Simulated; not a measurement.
# KYbSe2, r2SCAN with spin-orbit coupling: a self-consistent calculation at fixed positions

Program: an electronic-structure code (development build), plane waves with its own PAW datasets. The cell is strained, with displaced atoms. It was generated, and needn't be a real material.

## Input

Lengths are in Å, energies in eV and positions fractional. Keys for the starting density, mixing and convergence are left out.

```yaml
crystal:
  lattice:
    - [2.076818, 3.546316, -0.040749]
    - [-1.995801, 3.499541, -0.002015]
    - [-2.094091, 1.105481, 7.384254]
  atoms:
    - { symbol: K, position: [0.505979, 0.002, 0.494035] }
    - { symbol: Yb, position: [0.027269, 0.990159, 0.001857] }
    - { symbol: Se, position: [0.262469, 0.499965, 0.789747] }
    - { symbol: Se, position: [0.760486, 0.504524, 0.195878] }
kpoints:
  mp_grid: { grid: [5, 5, 3], shift: [0.5, 0.5, 0.0] }
magnetization:
  noncollinear: true
  spin_orbit: true
scf:
  occupations: { method: fermi_dirac, width: 0.0724 }
hamiltonian:
  pseudopotentials: { kind: paw_fr }
  xc: r2scan
basis:
  ecutwfc: 500
```

## Result

- Free energy: -26280.6962 eV per cell, -6570.1741 eV per atom (its zero depends on the PAW datasets)
- Energy extrapolated to zero smearing: -26280.6358 eV per cell
- Valence electrons: 65
- k-points at the start of the run: 38
- Spin: spinor wavefunctions, with every site's spin moment under 0.01 μB

Electrons near each atom are the smooth valence density's integral over a sphere (radii in Å: K 1.40, Yb 1.40, Se 1.40). The spheres may overlap, only waves up to 11 Å⁻¹ are summed, and the values aren't ionic charges.

| Atom | Electrons |
|---|---|
| K 1 | 7.89 |
| Yb 2 | 22.01 |
| Se 3 | 15.16 |
| Se 4 | 15.22 |

Long-wave Fourier components of the smooth valence density, as the integral over the cell of the density times exp(-iG·r), in electrons:

| h k l | d, Å | Re | Im |
|---|---|---|---|
| 0 0 1 | 7.371 | 22.9 | -0.15 |
| 0 0 2 | 3.685 | 3.60 | -1.84 |
| 1 0 0 | 3.502 | 11.6 | -2.79 |
| 1 1 0 | 3.485 | 11.7 | -1.64 |
| 0 1 1 | 3.453 | 5.27 | 0.55 |
| 1 0 -1 | 3.411 | 0.32 | -0.55 |
| 1 1 1 | 3.344 | 0.29 | -1.25 |
| 0 1 0 | 3.319 | -0.58 | 1.33 |
| 1 1 -1 | 2.986 | 41.9 | -4.77 |
| 0 1 2 | 2.965 | 39.4 | 2.33 |
| 1 0 1 | 2.963 | 41.7 | -3.51 |
| 1 0 -2 | 2.804 | -0.56 | 0.07 |
| 1 1 2 | 2.739 | -0.60 | -2.21 |
| 0 1 -1 | 2.726 | 4.54 | 1.73 |

A later search on this cell and these settings reached a state 19 meV per atom lower, so the state above isn't the ground state.
